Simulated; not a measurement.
# N4Be4Ca2, PBE: a self-consistent calculation at fixed positions

Program: an electronic-structure code (development build), plane waves with its own PAW datasets. The cell is a slab in vacuum. It was generated, and needn't be a real material.

## Input

Lengths are in Å, energies in eV and positions fractional. Keys for the starting density, mixing and convergence are left out.

```yaml
crystal:
  lattice:
    - [5.033251, 0.0, 0.0]
    - [-1.899146, -4.612662, 0.0]
    - [0.0, 0.0, 16.648731]
  atoms:
    - { symbol: "N", position: [0.180547, 0.502127, 0.205846] }
    - { symbol: "N", position: [0.7824, 0.536544, 0.084116] }
    - { symbol: "N", position: [0.243341, 0.138552, 0.04114] }
    - { symbol: "N", position: [0.645184, 0.076446, 0.159619] }
    - { symbol: Be, position: [0.528792, 0.195418, 0.091846] }
    - { symbol: Be, position: [0.522705, 0.797238, 0.228854] }
    - { symbol: Be, position: [0.894768, 0.382986, 0.15553] }
    - { symbol: Be, position: [0.936214, 0.795702, 0.032523] }
    - { symbol: Ca, position: [0.062475, 0.957079, 0.186331] }
    - { symbol: Ca, position: [0.355474, 0.653553, 0.069863] }
kpoints:
  mp_grid: { grid: [4, 4, 1], shift: [0.5, 0.0, 0.0] }
magnetization:
  spin_polarized: false
scf:
  occupations: { method: gaussian, width: 0.1981 }
  lower_state_search: "off"
hamiltonian:
  pseudopotentials: { kind: paw }
  xc: pbe
basis:
  ecutwfc: 420
```

## Result

- Free energy: -5544.0013 eV per cell, -554.4001 eV per atom (its zero depends on the PAW datasets)
- Energy extrapolated to zero smearing: -5544.0007 eV per cell
- Valence electrons: 48
- k-points at the start of the run: 8
- Spin: not polarised

Electrons near each atom are the smooth valence density's integral over a sphere (radii in Å: N 1.02, Be 1.31, Ca 1.40). The spheres may overlap, only waves up to 11 Å⁻¹ are summed, and the values aren't ionic charges.

| Atom | Electrons |
|---|---|
| N 1 | 4.83 |
| N 2 | 5.12 |
| N 3 | 4.80 |
| N 4 | 5.13 |
| Be 5 | 4.30 |
| Be 6 | 2.18 |
| Be 7 | 4.30 |
| Be 8 | 2.97 |
| Ca 9 | 8.63 |
| Ca 10 | 8.69 |

Long-wave Fourier components of the smooth valence density, as its integral over the cell times exp(-iG·r), in electrons:

| h k l | d, Å | Re | Im |
|---|---|---|---|
| 0 0 1 | 16.649 | 30.6 | -30.8 |
| 0 0 2 | 8.324 | -0.07 | -31.3 |
| 0 0 3 | 5.550 | -11.4 | -11.6 |
| 1 0 0 | 4.654 | 2.37 | -8.18 |
| 0 1 0 | 4.613 | 0.99 | 3.59 |
| 1 0 1 | 4.482 | -5.18 | -8.98 |
| 1 0 -1 | 4.482 | 3.10 | -1.52 |
| 0 1 1 | 4.445 | 1.48 | 0.36 |
| 0 1 -1 | 4.445 | -3.09 | 4.46 |
| 1 -1 0 | 4.163 | 0.02 | 0.43 |
| 0 0 4 | 4.162 | -2.53 | -0.35 |
| 1 0 2 | 4.062 | -8.79 | -2.05 |
| 1 0 -2 | 4.062 | -3.46 | -0.71 |
| 1 -1 1 | 4.039 | 2.31 | -0.03 |

This state isn't known to be the ground state.
